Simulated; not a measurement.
# SmSb3, PBE: a self-consistent calculation at fixed positions

Program: an electronic-structure code (development build), plane waves with its own PAW datasets. The cell is disordered. It was generated, and needn't be a real material.

## Input

Lengths are in Å, energies in eV and positions fractional. Keys for the starting density, mixing and convergence are left out.

```yaml
crystal:
  lattice:
    - [5.484568, -0.033776, -0.720901]
    - [-0.599224, 4.120765, -0.431495]
    - [-0.176665, -0.407717, 5.355504]
  atoms:
    - { symbol: Sm, position: [0.734118, 0.120745, 0.60158] }
    - { symbol: Sb, position: [0.565551, 0.485412, 0.121524] }
    - { symbol: Sb, position: [0.112915, 0.608807, 0.360059] }
    - { symbol: Sb, position: [0.214582, 0.875653, 0.913121] }
kpoints:
  mp_grid: { grid: [4, 5, 4], shift: [0.0, 0.5, 0.5] }
magnetization:
  spin_polarized: false
scf:
  occupations: { method: fermi_dirac }
  lower_state_search: "off"
hamiltonian:
  pseudopotentials: { kind: paw }
  xc: pbe
basis:
  ecutwfc: 420
```

## Result

- Free energy: -27694.0328 eV per cell, -6923.5082 eV per atom (its zero depends on the PAW datasets)
- Energy extrapolated to zero smearing: -27693.6012 eV per cell
- Valence electrons: 61
- k-points at the start of the run: 40
- Spin: not polarised

Electrons near each atom are the smooth valence density's integral over a sphere (radii in Å: Sm 1.40, Sb 1.40). The spheres may overlap, only waves up to 11 Å⁻¹ are summed, and the values aren't ionic charges.

| Atom | Electrons |
|---|---|
| Sm 1 | 13.68 |
| Sb 2 | 13.17 |
| Sb 3 | 13.12 |
| Sb 4 | 13.13 |

Long-wave Fourier components of the smooth valence density, as its integral over the cell times exp(-iG·r), in electrons:

| h k l | d, Å | Re | Im |
|---|---|---|---|
| 1 0 0 | 5.382 | -0.42 | -2.52 |
| 0 0 1 | 5.197 | 1.41 | -4.12 |
| 1 0 -1 | 4.153 | -6.29 | -11.4 |
| 0 1 0 | 4.066 | -3.62 | 6.03 |
| 0 1 -1 | 3.565 | -6.69 | -14.2 |
| 1 -1 0 | 3.541 | -14.1 | -6.59 |
| 1 0 1 | 3.428 | -11.6 | -7.96 |
| 1 1 0 | 3.011 | 19.8 | 8.01 |
| 1 -1 1 | 2.995 | 10.3 | -19.2 |
| 1 1 -1 | 2.950 | 6.01 | -19.3 |
| 0 1 1 | 2.932 | 2.35 | 23.9 |
| 1 -1 -1 | 2.863 | 14.1 | -8.95 |
| 2 0 0 | 2.691 | -8.16 | -18.9 |
| 2 0 -1 | 2.600 | 10.3 | 11.7 |

This state isn't known to be the ground state.
